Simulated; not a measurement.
# Ga4As6, a composed functional: a self-consistent calculation at fixed positions

Program: an electronic-structure code (development build), plane waves with its own PAW datasets. The cell is a known structure type with other elements put in, at an estimated volume. It was generated, and needn't be a real material.

## Input

Lengths are in Å, energies in eV and positions fractional. Keys for the starting density, mixing and convergence are left out.

```yaml
crystal:
  lattice:
    - [3.02016, 5.231059, 0.0]
    - [-3.02016, 5.231059, 0.0]
    - [0.0, -3.487368, 5.437261]
  atoms:
    - { symbol: Ga, position: [0.35596, 0.35596, 0.06788] }
    - { symbol: Ga, position: [0.14404, 0.14404, 0.43212] }
    - { symbol: Ga, position: [0.64404, 0.64404, 0.93212] }
    - { symbol: Ga, position: [0.85596, 0.85596, 0.56788] }
    - { symbol: As, position: [0.5526, 0.9474, 0.75] }
    - { symbol: As, position: [0.25, 0.5526, 0.75] }
    - { symbol: As, position: [0.9474, 0.25, 0.75] }
    - { symbol: As, position: [0.4474, 0.0526, 0.25] }
    - { symbol: As, position: [0.75, 0.4474, 0.25] }
    - { symbol: As, position: [0.0526, 0.75, 0.25] }
kpoints:
  mp_grid: { grid: [2, 2, 2], shift: [0, 0, 0] }
magnetization:
  spin_polarized: false
scf:
  occupations: { method: fermi_dirac, width: 0.026 }
hamiltonian:
  pseudopotentials: { kind: paw }
  xc: { preset: r2scan0, exx: 0.259 }
basis:
  ecutwfc: 500
```

## Result

The hybrid ran on the mesh above. Its free energy and density were then corrected to a 4×4×4 mesh, by adding the change that an r2SCAN run showed between the two meshes.

- Free energy: -44333.4944 eV per cell, -4433.3494 eV per atom (its zero depends on the PAW datasets)
- Valence electrons: 142
- k-points at the start of the run: 4
- Spin: not polarised

Electrons near each atom are the smooth valence density's integral over a sphere (radii in Å: Ga 1.40, As 1.40). The spheres may overlap, only waves up to 11 Å⁻¹ are summed, and the values aren't ionic charges.

| Atom | Electrons |
|---|---|
| Ga 1 | 12.62 |
| Ga 2 | 12.62 |
| Ga 3 | 12.62 |
| Ga 4 | 12.62 |
| As 5 | 14.26 |
| As 6 | 14.26 |
| As 7 | 14.26 |
| As 8 | 14.26 |
| As 9 | 14.26 |
| As 10 | 14.26 |

Long-wave Fourier components of the smooth valence density, as its integral over the cell times exp(-iG·r), in electrons:

| h k l | d, Å | Re | Im |
|---|---|---|---|
| 0 1 -1 | 4.403 | -18.7 | 0.00 |
| 1 0 -1 | 4.403 | -18.7 | 0.00 |
| 1 1 0 | 4.403 | -18.7 | 0.00 |
| 1 1 -2 | 3.216 | -26.1 | 0.00 |
| 0 1 1 | 3.216 | -26.1 | 0.00 |
| 1 0 1 | 3.216 | -26.1 | 0.00 |
| 1 2 -1 | 3.020 | 7.45 | 0.00 |
| 1 -1 0 | 3.020 | 7.45 | 0.00 |
| 2 1 -1 | 3.020 | 7.45 | 0.00 |
| 0 0 2 | 2.719 | -33.7 | 0.00 |
| 1 2 0 | 2.640 | -46.0 | 0.00 |
| 1 2 -2 | 2.640 | 46.0 | 0.00 |
| 2 1 -2 | 2.640 | -46.0 | 0.00 |
| 1 -1 1 | 2.640 | -46.0 | 0.00 |

This state isn't known to be the ground state.
